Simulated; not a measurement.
# Cs2CdTe2O6, PBEsol with spin-orbit coupling: a self-consistent calculation at fixed positions

Program: an electronic-structure code (development build), plane waves with its own PAW datasets. The cell is a known structure type with other elements put in, at an estimated volume. It was generated, and needn't be a real material.

## Input

Lengths are in Å, energies in eV and positions fractional. Keys for the starting density, mixing and convergence are left out.

```yaml
crystal:
  lattice:
    - [5.982628, 0.0, 0.0]
    - [-2.991314, 5.181114, 0.0]
    - [-2.991314, 1.727038, 7.12077]
  atoms:
    - { symbol: Cs, position: [0.80169, 0.19831, 0.40497] }
    - { symbol: Cs, position: [0.19831, 0.80169, 0.59503] }
    - { symbol: Cd, position: [0.0, 0.0, 0.0] }
    - { symbol: Te, position: [0.63057, 0.36943, 0.89161] }
    - { symbol: Te, position: [0.36943, 0.63057, 0.10839] }
    - { symbol: O, position: [0.74897, 0.25103, 0.78901] }
    - { symbol: O, position: [0.74897, 0.70893, 0.78901] }
    - { symbol: O, position: [0.29107, 0.25103, 0.78901] }
    - { symbol: O, position: [0.25103, 0.74897, 0.21099] }
    - { symbol: O, position: [0.70893, 0.74897, 0.21099] }
    - { symbol: O, position: [0.25103, 0.29107, 0.21099] }
kpoints:
  mp_grid: { grid: [4, 4, 3], shift: [0.0, 0.0, 0.5] }
magnetization:
  noncollinear: true
  spin_orbit: true
scf:
  occupations: { method: fermi_dirac }
hamiltonian:
  pseudopotentials: { kind: paw_fr }
  xc: pbesol
basis:
  ecutwfc: 420
```

## Result

- Free energy: -36537.1820 eV per cell, -3321.5620 eV per atom (its zero depends on the PAW datasets)
- Energy extrapolated to zero smearing: -36537.1820 eV per cell
- Valence electrons: 106
- k-points at the start of the run: 17
- Spin: spinor wavefunctions, with every site's spin moment under 0.01 μB

Electrons near each atom are the smooth valence density's integral over a sphere (radii in Å: Cs 1.40, Cd 1.40, Te 1.40, O 0.95). The spheres may overlap, only waves up to 11 Å⁻¹ are summed, and the values aren't ionic charges.

| Atom | Electrons |
|---|---|
| Cs 1 | 6.69 |
| Cs 2 | 6.69 |
| Cd 3 | 18.53 |
| Te 4 | 15.88 |
| Te 5 | 15.88 |
| O 6 | 5.79 |
| O 7 | 5.79 |
| O 8 | 5.79 |
| O 9 | 5.79 |
| O 10 | 5.79 |
| O 11 | 5.79 |

Long-wave Fourier components of the smooth valence density, as its integral over the cell times exp(-iG·r), in electrons:

| h k l | d, Å | Re | Im |
|---|---|---|---|
| 0 0 1 | 7.121 | 36.8 | 0.00 |
| 0 1 0 | 5.035 | 0.54 | 0.00 |
| 1 0 0 | 5.035 | 0.54 | 0.00 |
| 1 -1 -1 | 5.035 | 0.52 | 0.00 |
| 0 1 1 | 4.662 | 16.2 | 0.00 |
| 1 0 -1 | 4.662 | 16.2 | 0.00 |
| 1 -1 0 | 4.662 | 16.2 | 0.00 |
| 0 1 -1 | 3.719 | -14.7 | 0.00 |
| 1 0 1 | 3.719 | -14.7 | 0.00 |
| 1 -1 -2 | 3.719 | -14.7 | 0.00 |
| 0 0 2 | 3.560 | -4.01 | 0.00 |
| 0 1 2 | 3.296 | 39.3 | 0.00 |
| 1 0 -2 | 3.296 | 39.3 | 0.00 |
| 1 -1 1 | 3.296 | 39.3 | 0.00 |

This state isn't known to be the ground state.
